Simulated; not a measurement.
# LuFe2O4, PBE +U: a self-consistent calculation at fixed positions

Program: an electronic-structure code (development build), plane waves with its own PAW datasets. The cell is strained, with displaced atoms. It was generated, and needn't be a real material.

## Input

Lengths are in Å, energies in eV and positions fractional. Keys for the starting density, mixing and convergence are left out.

```yaml
crystal:
  lattice:
    - [3.47319, 0.008818, 0.003494]
    - [-1.728958, 3.008492, 0.008415]
    - [0.003466, -1.979859, 8.463586]
  atoms:
    - { symbol: Lu, position: [0.022731, 0.034385, 0.003775] }
    - { symbol: Fe, position: [0.202824, 0.448067, 0.644815], spin: 4.0 }
    - { symbol: Fe, position: [0.760327, 0.562832, 0.348596], spin: 4.0 }
    - { symbol: O, position: [0.137211, 0.269999, 0.388069] }
    - { symbol: O, position: [0.859318, 0.737264, 0.625254] }
    - { symbol: O, position: [0.289828, 0.597409, 0.888362] }
    - { symbol: O, position: [0.688979, 0.385673, 0.118068] }
kpoints:
  mp_grid: { grid: [6, 6, 2], shift: [0.0, 0.5, 0.5] }
magnetization:
  spin_polarized: true
scf:
  occupations: { method: gaussian, width: 0.0402 }
hamiltonian:
  pseudopotentials: { kind: paw }
  xc: pbe
  hubbard:
    projectors: all-electron-ortho-atomic
    sites: [{ species: Fe, l: d, u_eff: 3.21 }]
    double_counting: amf
basis:
  ecutwfc: 420
```

## Result

- Free energy: -25968.5877 eV per cell, -3709.7982 eV per atom (its zero depends on the PAW datasets)
- Energy extrapolated to zero smearing: -25968.5867 eV per cell
- Valence electrons: 81
- k-points at the start of the run: 36
- Spin: collinear
- Total spin moment of the cell: about 0.8 μB

Electrons near each atom are the smooth valence density's integral over a sphere (radii in Å: Lu 1.40, Fe 1.40, O 0.95). The spheres may overlap, only waves up to 11 Å⁻¹ are summed, and the values aren't ionic charges. The spin moments are the program's own, from other spheres that don't overlap.

| Atom | Electrons | Spin moment, μB |
|---|---|---|
| Lu 1 | 23.17 | 0.00 |
| Fe 2 | 15.60 | 0.51 |
| Fe 3 | 15.67 | 0.03 |
| O 4 | 5.65 | 0.05 |
| O 5 | 5.66 | 0.08 |
| O 6 | 5.73 | 0.04 |
| O 7 | 5.77 | 0.01 |

Long-wave Fourier components of the smooth valence density, as its integral over the cell times exp(-iG·r), in electrons:

| h k l | d, Å | Re | Im |
|---|---|---|---|
| 0 0 1 | 8.470 | 5.65 | -0.78 |
| 0 0 2 | 4.235 | 14.9 | -1.31 |
| 1 0 0 | 2.997 | 24.0 | -2.04 |
| 0 1 -1 | 2.990 | 28.2 | -3.73 |
| 1 -1 0 | 2.982 | 24.3 | 1.96 |
| 0 1 0 | 2.936 | -12.2 | -3.25 |
| 1 0 -1 | 2.931 | -10.3 | -4.59 |
| 1 -1 1 | 2.921 | -10.8 | -2.47 |
| 0 0 3 | 2.823 | 37.4 | -0.34 |
| 1 0 1 | 2.730 | 25.5 | -0.27 |
| 1 -1 -1 | 2.716 | 25.3 | 2.93 |
| 0 1 -2 | 2.715 | 24.8 | -3.74 |
| 0 1 1 | 2.599 | 19.7 | -3.92 |
| 1 0 -2 | 2.588 | 20.3 | -1.56 |

This state isn't known to be the ground state.
